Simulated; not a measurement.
# HoCuGa3, r2SCAN: a self-consistent calculation at fixed positions

Program: an electronic-structure code (development build), plane waves with its own PAW datasets. The cell is a known structure type with other elements put in, at an estimated volume. It was generated, and needn't be a real material.

## Input

Lengths are in Å, energies in eV and positions fractional. Keys for the starting density, mixing and convergence are left out.

```yaml
crystal:
  lattice:
    - [0.0, 4.235054, 0.0]
    - [4.235054, 0.0, 0.0]
    - [2.117527, 2.117527, -5.201839]
  atoms:
    - { symbol: Ho, position: [0.1365, 0.1365, 0.727] }
    - { symbol: Cu, position: [0.5221, 0.5221, 0.9558] }
    - { symbol: Ga, position: [0.8858, 0.3858, 0.2284] }
    - { symbol: Ga, position: [0.3858, 0.8858, 0.2284] }
    - { symbol: Ga, position: [0.7504, 0.7504, 0.4992] }
kpoints:
  mp_grid: { grid: [5, 5, 4], shift: [0.0, 0.0, 0.0] }
magnetization:
  spin_polarized: false
scf:
  occupations: { method: fermi_dirac }
hamiltonian:
  pseudopotentials: { kind: paw }
  xc: r2scan
basis:
  ecutwfc: 500
```

## Result

- Free energy: -29332.4014 eV per cell, -5866.4803 eV per atom (its zero depends on the PAW datasets)
- Energy extrapolated to zero smearing: -29332.1991 eV per cell
- Valence electrons: 79
- k-points at the start of the run: 51 (the crystal's symmetry wasn't imposed)
- Spin: not polarised

Electrons near each atom are the smooth valence density's integral over a sphere (radii in Å: Ho 1.40, Cu 1.40, Ga 1.40). The spheres may overlap, only waves up to 11 Å⁻¹ are summed, and the values aren't ionic charges.

| Atom | Electrons |
|---|---|
| Ho 1 | 18.78 |
| Cu 2 | 18.77 |
| Ga 3 | 12.17 |
| Ga 4 | 12.17 |
| Ga 5 | 12.39 |

Long-wave Fourier components of the smooth valence density, as its integral over the cell times exp(-iG·r), in electrons:

| h k l | d, Å | Re | Im |
|---|---|---|---|
| 0 0 1 | 5.202 | 5.82 | -0.24 |
| 0 1 0 | 3.922 | -5.68 | 0.68 |
| 0 1 1 | 3.922 | -5.68 | -0.68 |
| 1 0 0 | 3.922 | -5.68 | 0.68 |
| 1 0 1 | 3.922 | -5.68 | -0.68 |
| 1 1 1 | 2.995 | 18.9 | 0.00 |
| 1 -1 0 | 2.995 | 18.9 | 0.00 |
| 0 1 2 | 2.683 | -23.2 | 9.68 |
| 0 1 -1 | 2.683 | -23.2 | -9.68 |
| 1 0 2 | 2.683 | -23.2 | 9.67 |
| 1 0 -1 | 2.683 | -23.2 | -9.68 |
| 0 0 2 | 2.601 | -7.85 | -0.69 |
| 1 1 0 | 2.595 | 0.64 | -32.2 |
| 1 1 2 | 2.595 | 0.64 | 32.2 |

This state isn't known to be the ground state.
